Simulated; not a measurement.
# Mn2O6, r2SCAN with spin-orbit coupling: a self-consistent calculation at fixed positions

Program: an electronic-structure code (development build), plane waves with its own PAW datasets. The cell is a known structure type with other elements put in, at an estimated volume. It was generated, and needn't be a real material.

## Input

Lengths are in Å, energies in eV and positions fractional. Keys for the starting density, mixing and convergence are left out.

```yaml
crystal:
  lattice:
    - [4.169192, 0.0, 0.0]
    - [-2.084596, 1.203539, 3.946692]
    - [-2.084596, -3.610627, 0.0]
  atoms:
    - { symbol: Mn, position: [0.0, 0.0, 0.0], spin: 4.5, spin_axis: [-0.5, -0.86603, 0.0] }
    - { symbol: Mn, position: [0.0, 0.5, 0.5], spin: 4.5, spin_axis: [-0.5, -0.86603, 0.0] }
    - { symbol: O, position: [0.16, 0.75, 0.25] }
    - { symbol: O, position: [0.84, 0.75, 0.59] }
    - { symbol: O, position: [0.5, 0.75, 0.91] }
    - { symbol: O, position: [0.84, 0.25, 0.75] }
    - { symbol: O, position: [0.16, 0.25, 0.41] }
    - { symbol: O, position: [0.5, 0.25, 0.09] }
kpoints:
  mp_grid: { grid: [6, 5, 5], shift: [0.0, 0.0, 0.5] }
magnetization:
  noncollinear: true
  spin_orbit: true
scf:
  occupations: { method: fermi_dirac, width: 0.0154 }
hamiltonian:
  pseudopotentials: { kind: paw_fr }
  xc: r2scan
basis:
  ecutwfc: 500
```

## Result

- Free energy: -11206.2748 eV per cell, -1400.7844 eV per atom (its zero depends on the PAW datasets)
- Energy extrapolated to zero smearing: -11206.2742 eV per cell
- Valence electrons: 66
- k-points at the start of the run: 76
- Spin: spinor wavefunctions
- Total spin moment of the cell: about (-1.0, -1.7, 0.0) μB

Electrons near each atom are the smooth valence density's integral over a sphere (radii in Å: Mn 1.40, O 0.95). The spheres may overlap, only waves up to 11 Å⁻¹ are summed, and the values aren't ionic charges. The spin moments are the program's own, under a smooth weight round each atom that overlaps its neighbours', so an atom can show some of a neighbour's spin and they needn't add up to the total.

| Atom | Electrons | Spin moment (x, y, z), μB |
|---|---|---|
| Mn 1 | 19.04 | -0.62, -1.08, 0.00 |
| Mn 2 | 19.04 | -0.63, -1.09, 0.00 |
| O 3 | 5.84 | -0.08, -0.14, 0.00 |
| O 4 | 5.84 | -0.08, -0.14, 0.00 |
| O 5 | 5.84 | -0.08, -0.15, 0.00 |
| O 6 | 5.84 | -0.08, -0.14, 0.00 |
| O 7 | 5.84 | -0.08, -0.14, 0.00 |
| O 8 | 5.84 | -0.08, -0.15, 0.00 |

Long-wave Fourier components of the smooth valence density, as its integral over the cell times exp(-iG·r), in electrons:

| h k l | d, Å | Re | Im |
|---|---|---|---|
| 1 0 0 | 3.083 | 21.2 | 0.00 |
| 1 -1 -1 | 3.083 | 21.2 | 0.00 |
| 0 1 -1 | 3.083 | 21.2 | 0.00 |
| 0 1 1 | 2.289 | 16.3 | 0.00 |
| 1 1 -1 | 2.289 | 16.3 | 0.00 |
| 1 -2 0 | 2.289 | 16.3 | 0.00 |
| 1 0 -2 | 2.085 | 5.84 | 0.00 |
| 1 -1 1 | 2.085 | 5.84 | 0.00 |
| 2 -1 -1 | 2.085 | 5.84 | 0.00 |
| 0 2 0 | 1.973 | -3.34 | 0.00 |
| 1 0 1 | 1.843 | -14.0 | 0.00 |
| 1 -1 -2 | 1.843 | 14.0 | 0.00 |
| 2 0 -1 | 1.843 | 14.0 | 0.00 |
| 2 -2 -1 | 1.843 | -14.0 | 0.00 |

This state isn't known to be the ground state.
